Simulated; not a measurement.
# Ca2Rh2O6, a composed functional: a self-consistent calculation at fixed positions

Program: an electronic-structure code (development build), plane waves with its own PAW datasets. The cell is a known structure type with other elements put in, at an estimated volume. It was generated, and needn't be a real material.

## Input

Lengths are in Å, energies in eV and positions fractional. Keys for the starting density, mixing and convergence are left out.

```yaml
crystal:
  lattice:
    - [3.1121545, 0.0, 0.0]
    - [1.55607675, -4.90344725, 0.0]
    - [0.0, 0.0, -7.24244018]
  atoms:
    - { symbol: Ca, position: [0.25049, 0.49902, 0.01] }
    - { symbol: Ca, position: [0.74951, 0.50098, 0.51] }
    - { symbol: Rh, position: [0.00141, 0.99718, 0.7618] }
    - { symbol: Rh, position: [0.99859, 0.00282, 0.2618] }
    - { symbol: O, position: [0.92506, 0.14988, 0.0083] }
    - { symbol: O, position: [0.07494, 0.85012, 0.5083] }
    - { symbol: O, position: [0.62985, 0.7403, 0.809] }
    - { symbol: O, position: [0.37015, 0.2597, 0.309] }
    - { symbol: O, position: [0.62443, 0.75114, 0.2085] }
    - { symbol: O, position: [0.37557, 0.24886, 0.7085] }
kpoints:
  mp_grid: { grid: [6, 4, 3], shift: [0.5, 0.5, 0.0] }
magnetization:
  spin_polarized: false
scf:
  occupations: { method: fermi_dirac }
  lower_state_search: "off"
hamiltonian:
  pseudopotentials: { kind: paw }
  xc: { exchange: { rpw86: 0.62, b88: 0.38 }, correlation: pbe }
total_charge: -2
basis:
  ecutwfc: 420
```

## Result

- Free energy: -19940.1069 eV per cell, -1994.0107 eV per atom (its zero depends on the PAW datasets)
- Energy extrapolated to zero smearing: -19940.1059 eV per cell
- Valence electrons: 92
- k-points at the start of the run: 24
- Spin: not polarised

Electrons near each atom are the smooth valence density's integral over a sphere (radii in Å: Ca 1.40, Rh 1.40, O 0.95). The spheres may overlap, only waves up to 11 Å⁻¹ are summed, and the values aren't ionic charges.

| Atom | Electrons |
|---|---|
| Ca 1 | 8.82 |
| Ca 2 | 8.82 |
| Rh 3 | 17.13 |
| Rh 4 | 17.13 |
| O 5 | 5.85 |
| O 6 | 5.85 |
| O 7 | 5.77 |
| O 8 | 5.77 |
| O 9 | 5.77 |
| O 10 | 5.77 |

Long-wave Fourier components of the smooth valence density, as its integral over the cell times exp(-iG·r), in electrons:

| h k l | d, Å | Re | Im |
|---|---|---|---|
| 0 1 0 | 4.903 | 18.4 | 0.00 |
| 0 1 1 | 4.060 | -0.53 | -2.06 |
| 0 1 -1 | 4.060 | 0.53 | -2.06 |
| 0 0 2 | 3.621 | -16.9 | 2.66 |
| 1 1 0 | 2.966 | 16.5 | 0.00 |
| 1 0 0 | 2.966 | 16.5 | 0.00 |
| 0 1 2 | 2.913 | -25.8 | 3.48 |
| 0 1 -2 | 2.913 | -25.8 | -3.48 |
| 1 1 1 | 2.745 | 0.27 | 2.79 |
| 1 1 -1 | 2.745 | -0.27 | 2.79 |
| 1 0 1 | 2.745 | -0.27 | -2.79 |
| 1 0 -1 | 2.745 | 0.27 | -2.79 |
| 0 2 0 | 2.452 | 8.99 | 0.00 |
| 0 2 1 | 2.322 | -0.01 | -7.08 |

This state isn't known to be the ground state.
